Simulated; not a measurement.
# Ga6Cr10, PBE: a self-consistent calculation at fixed positions

Program: an electronic-structure code (development build), plane waves with its own PAW datasets. The cell is a crystal's, with a point defect. It was generated, and needn't be a real material.

## Input

Lengths are in Å, energies in eV and positions fractional. Keys for the starting density, mixing and convergence are left out.

```yaml
crystal:
  lattice:
    - [0.066262, 0.031417, 4.803168]
    - [4.897547, -5.02515, 2.437052]
    - [4.583948, 4.777813, -2.302158]
  atoms:
    - { symbol: Ga, position: [0.665885, 0.500087, 0.831997] }
    - { symbol: Cr, position: [0.171563, 0.169076, 0.502998] }
    - { symbol: Ga, position: [0.338298, 0.498527, 0.173115] }
    - { symbol: Ga, position: [0.829345, 0.835307, 0.498235] }
    - { symbol: Ga, position: [0.230789, 0.850528, 0.301652] }
    - { symbol: Cr, position: [0.072156, 0.703166, 0.858558] }
    - { symbol: Cr, position: [0.771905, 0.146771, 0.699151] }
    - { symbol: Cr, position: [0.920935, 0.290976, 0.142647] }
    - { symbol: Cr, position: [0.273978, 0.301005, 0.849496] }
    - { symbol: Cr, position: [0.421888, 0.854406, 0.704541] }
    - { symbol: Cr, position: [0.725141, 0.699904, 0.149405] }
    - { symbol: Cr, position: [0.567866, 0.147379, 0.294173] }
    - { symbol: Ga, position: [0.00094, 0.00325, 0.997455] }
    - { symbol: Ga, position: [0.508021, 0.998959, 0.002826] }
    - { symbol: Cr, position: [0.751617, 0.50281, 0.503269] }
    - { symbol: Cr, position: [0.263432, 0.494999, 0.504434] }
kpoints:
  mp_grid: { grid: [4, 3, 3], shift: [0.0, 0.5, 0.5] }
magnetization:
  spin_polarized: false
scf:
  occupations: { method: fermi_dirac }
  lower_state_search: "off"
hamiltonian:
  pseudopotentials: { kind: paw }
  xc: pbe
basis:
  ecutwfc: 420
```

## Result

- Free energy: -56467.0038 eV per cell, -3529.1877 eV per atom (its zero depends on the PAW datasets)
- Energy extrapolated to zero smearing: -56466.6513 eV per cell
- Valence electrons: 218
- k-points at the start of the run: 19
- Spin: not polarised

Electrons near each atom are the smooth valence density's integral over a sphere (radii in Å: Ga 1.40, Cr 1.40). The spheres may overlap, only waves up to 11 Å⁻¹ are summed, and the values aren't ionic charges.

| Atom | Electrons |
|---|---|
| Ga 1 | 12.46 |
| Cr 2 | 13.51 |
| Ga 3 | 12.46 |
| Ga 4 | 12.39 |
| Ga 5 | 12.28 |
| Cr 6 | 13.41 |
| Cr 7 | 13.45 |
| Cr 8 | 13.45 |
| Cr 9 | 13.39 |
| Cr 10 | 13.46 |
| Cr 11 | 13.39 |
| Cr 12 | 13.53 |
| Ga 13 | 12.93 |
| Ga 14 | 12.99 |
| Cr 15 | 13.59 |
| Cr 16 | 13.59 |

Long-wave Fourier components of the smooth valence density, as its integral over the cell times exp(-iG·r), in electrons:

| h k l | d, Å | Re | Im |
|---|---|---|---|
| 0 1 0 | 7.000 | 2.03 | -2.20 |
| 0 0 1 | 6.649 | 1.12 | 1.37 |
| 0 1 -1 | 4.912 | 7.16 | 0.98 |
| 0 1 1 | 4.735 | 7.04 | 0.83 |
| 1 0 0 | 4.338 | -2.19 | 0.52 |
| 1 1 0 | 4.332 | -1.26 | 0.10 |
| 1 1 -1 | 4.290 | 0.67 | -0.08 |
| 1 0 -1 | 4.234 | 0.98 | 0.30 |
| 0 2 0 | 3.500 | 4.37 | -1.03 |
| 0 0 2 | 3.324 | 5.35 | -1.17 |
| 1 2 -1 | 3.267 | 3.93 | -2.56 |
| 1 -1 0 | 3.265 | 4.94 | 0.56 |
| 1 2 0 | 3.258 | -3.61 | -0.41 |
| 1 0 1 | 3.232 | -0.67 | 2.66 |

This state isn't known to be the ground state.
